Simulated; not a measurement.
# Rh2Be2As2, r2SCAN0: a self-consistent calculation at fixed positions

Program: an electronic-structure code (development build), plane waves with its own PAW datasets. The cell is a known structure type with other elements put in, at an estimated volume. It was generated, and needn't be a real material.

## Input

Lengths are in Å, energies in eV and positions fractional. Keys for the starting density, mixing and convergence are left out.

```yaml
crystal:
  lattice:
    - [3.607393, 0.0, 0.0]
    - [-1.803697, 3.124097, 0.0]
    - [0.0, 0.0, 8.449988]
  atoms:
    - { symbol: Rh, position: [0.0, 0.0, 0.0] }
    - { symbol: Rh, position: [0.0, 0.0, 0.5] }
    - { symbol: Be, position: [0.3333, 0.6667, 0.75] }
    - { symbol: Be, position: [0.6666, 0.3333, 0.25] }
    - { symbol: As, position: [0.3333, 0.6667, 0.25] }
    - { symbol: As, position: [0.6666, 0.3333, 0.75] }
kpoints:
  mp_grid: { grid: [4, 4, 1], shift: [0, 0, 0] }
magnetization:
  spin_polarized: false
scf:
  occupations: { method: fermi_dirac, width: 0.0128 }
hamiltonian:
  pseudopotentials: { kind: paw }
  xc: r2scan0
basis:
  ecutwfc: 500
```

## Result

The hybrid ran on the mesh above. Its free energy and density were then corrected to a 6×6×2 mesh, by adding the change that an r2SCAN run showed between the two meshes.

- Free energy: -22738.9159 eV per cell, -3789.8193 eV per atom (its zero depends on the PAW datasets)
- Valence electrons: 68
- k-points at the start of the run: 7
- Spin: not polarised

Electrons near each atom are the smooth valence density's integral over a sphere (radii in Å: Rh 1.40, Be 1.31, As 1.40). The spheres may overlap, only waves up to 11 Å⁻¹ are summed, and the values aren't ionic charges.

| Atom | Electrons |
|---|---|
| Rh 1 | 15.89 |
| Rh 2 | 15.89 |
| Be 3 | 2.43 |
| Be 4 | 2.43 |
| As 5 | 14.36 |
| As 6 | 14.36 |

Long-wave Fourier components of the smooth valence density, as its integral over the cell times exp(-iG·r), in electrons:

| h k l | d, Å | Re | Im |
|---|---|---|---|
| 0 0 2 | 4.225 | 0.50 | 0.00 |
| 0 1 0 | 3.124 | 11.1 | 0.00 |
| 1 0 0 | 3.124 | 11.3 | 0.00 |
| 1 -1 0 | 3.124 | 11.3 | 0.00 |
| 0 1 1 | 2.930 | 16.2 | 0.00 |
| 0 1 -1 | 2.930 | -16.2 | 0.00 |
| 1 0 1 | 2.930 | -16.2 | -0.01 |
| 1 0 -1 | 2.930 | 16.2 | 0.01 |
| 1 -1 1 | 2.930 | 16.2 | 0.01 |
| 1 -1 -1 | 2.930 | -16.2 | -0.01 |
| 0 1 2 | 2.512 | 27.2 | 0.00 |
| 0 1 -2 | 2.512 | 27.2 | 0.00 |
| 1 0 2 | 2.512 | 27.3 | 0.00 |
| 1 0 -2 | 2.512 | 27.3 | 0.00 |

This state isn't known to be the ground state.
